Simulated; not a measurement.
# PbAuPr, a composed functional: a self-consistent calculation at fixed positions

Program: an electronic-structure code (development build), plane waves with its own PAW datasets. The cell is a known structure type with other elements put in, then strained and with its atoms displaced. It was generated, and needn't be a real material.

## Input

Lengths are in Å, energies in eV and positions fractional. Keys for the starting density, mixing and convergence are left out.

```yaml
crystal:
  lattice:
    - [0.051971, 3.26804, 3.409789]
    - [3.477107, -0.054976, 3.516736]
    - [3.364326, 3.262206, 0.057805]
  atoms:
    - { symbol: Pb, position: [0.994284, 0.013483, 0.006757] }
    - { symbol: Au, position: [0.257753, 0.235946, 0.265476] }
    - { symbol: Pr, position: [0.518738, 0.474251, 0.510599] }
kpoints:
  mp_grid: { grid: [3, 3, 3], shift: [0, 0, 0] }
magnetization:
  spin_polarized: false
scf:
  occupations: { method: fermi_dirac, width: 0.0208 }
hamiltonian:
  pseudopotentials: { kind: paw }
  xc:
    exchange: hjs_pbesol
    correlation: pbesol
    exx: { coeff: 0.32, omega: 0.208 }
basis:
  ecutwfc: 420
```

## Result

The hybrid ran on the mesh above. Its free energy and density were then corrected to a 5×5×5 mesh, by adding the change that a PBEsol run showed between the two meshes.

- Free energy: -31744.6545 eV per cell, -10581.5515 eV per atom (its zero depends on the PAW datasets)
- Valence electrons: 46
- k-points at the start of the run: 14
- Spin: not polarised

Electrons near each atom are the smooth valence density's integral over a sphere (radii in Å: Pb 1.40, Au 1.40, Pr 1.40). The spheres may overlap, only waves up to 11 Å⁻¹ are summed, and the values aren't ionic charges.

| Atom | Electrons |
|---|---|
| Pb 1 | 12.22 |
| Au 2 | 18.11 |
| Pr 3 | 10.44 |

Long-wave Fourier components of the smooth valence density, as its integral over the cell times exp(-iG·r), in electrons:

| h k l | d, Å | Re | Im |
|---|---|---|---|
| 0 1 0 | 3.998 | 3.21 | -16.4 |
| 1 1 1 | 3.911 | 2.70 | 13.5 |
| 1 0 0 | 3.837 | 1.30 | -12.9 |
| 0 0 1 | 3.827 | 0.57 | -13.9 |
| 1 1 0 | 3.431 | 2.10 | -0.63 |
| 0 1 1 | 3.391 | 1.93 | -0.33 |
| 1 0 1 | 3.292 | 1.85 | 0.61 |
| 1 2 1 | 2.472 | 19.3 | -0.19 |
| 0 1 -1 | 2.392 | 18.3 | 2.29 |
| 1 -1 0 | 2.383 | 18.1 | -1.59 |
| 2 1 1 | 2.359 | 18.0 | -1.76 |
| 1 0 -1 | 2.356 | 18.1 | 0.68 |
| 1 1 2 | 2.341 | 17.7 | -2.41 |
| 1 2 0 | 2.098 | 0.89 | 6.24 |

This state isn't known to be the ground state.
